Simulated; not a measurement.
# NdP2Ni2, PBE: a self-consistent calculation at fixed positions

Program: an electronic-structure code (development build), plane waves with its own PAW datasets. The cell matches entry 1540175 of the Crystallography Open Database, at 0.992 times its volume per atom.

## Input

Lengths are in Å, energies in eV and positions fractional. Keys for the starting density, mixing and convergence are left out.

```yaml
crystal:
  lattice:
    - [-1.96543665, 1.96543665, 4.71714769]
    - [1.96543665, -1.96543665, 4.71714769]
    - [1.96543665, 1.96543665, -4.71714769]
  atoms:
    - { symbol: Nd, position: [0.0, 0.0, 0.0] }
    - { symbol: P, position: [0.375, 0.375, 0.0] }
    - { symbol: P, position: [0.625, 0.625, 0.0] }
    - { symbol: Ni, position: [0.75, 0.25, 0.5] }
    - { symbol: Ni, position: [0.25, 0.75, 0.5] }
kpoints:
  mp_grid: { grid: [5, 5, 6], shift: [0.0, 0.0, 0.5] }
magnetization:
  spin_polarized: true
scf:
  occupations: { method: fermi_dirac, width: 0.0164 }
hamiltonian:
  pseudopotentials: { kind: paw }
  xc: pbe
basis:
  ecutwfc: 420
```

## Result

- Free energy: -20526.7733 eV per cell, -4105.3547 eV per atom (its zero depends on the PAW datasets)
- Energy extrapolated to zero smearing: -20526.7725 eV per cell
- Valence electrons: 60
- k-points at the start of the run: 75 (the crystal's symmetry wasn't imposed)
- Spin: collinear
- Total spin moment of the cell: about 3.1 μB

Electrons near each atom are the smooth valence density's integral over a sphere (radii in Å: Nd 1.40, P 1.39, Ni 1.38). The spheres may overlap, only waves up to 11 Å⁻¹ are summed, and the values aren't ionic charges. The spin moments are the program's own, from other spheres that don't overlap.

| Atom | Electrons | Spin moment, μB |
|---|---|---|
| Nd 1 | 11.67 | 3.08 |
| P 2 | 4.97 | -0.02 |
| P 3 | 4.97 | -0.02 |
| Ni 4 | 18.11 | -0.04 |
| Ni 5 | 18.11 | -0.04 |

Long-wave Fourier components of the smooth valence density, as its integral over the cell times exp(-iG·r), in electrons:

| h k l | d, Å | Re | Im |
|---|---|---|---|
| 1 1 -1 | 4.717 | -21.9 | 0.00 |
| 0 1 0 | 3.628 | 4.61 | 0.00 |
| 0 1 -1 | 3.628 | 4.61 | 0.00 |
| 1 0 0 | 3.628 | 4.61 | 0.00 |
| 1 0 -1 | 3.628 | 4.61 | 0.00 |
| 0 0 1 | 2.780 | -17.4 | 0.00 |
| 1 -1 0 | 2.780 | -17.4 | 0.00 |
| 1 2 -2 | 2.456 | 6.30 | 0.00 |
| 1 2 -1 | 2.456 | 6.30 | 0.00 |
| 2 1 -2 | 2.456 | 6.29 | 0.00 |
| 2 1 -1 | 2.456 | 6.30 | 0.00 |
| 0 2 -1 | 2.395 | 28.6 | 0.00 |
| 1 1 0 | 2.395 | 28.6 | 0.00 |
| 1 1 -2 | 2.395 | 28.6 | 0.00 |

This state isn't known to be the ground state. An open f shell has many self-consistent states, and a run often ends in a higher one.
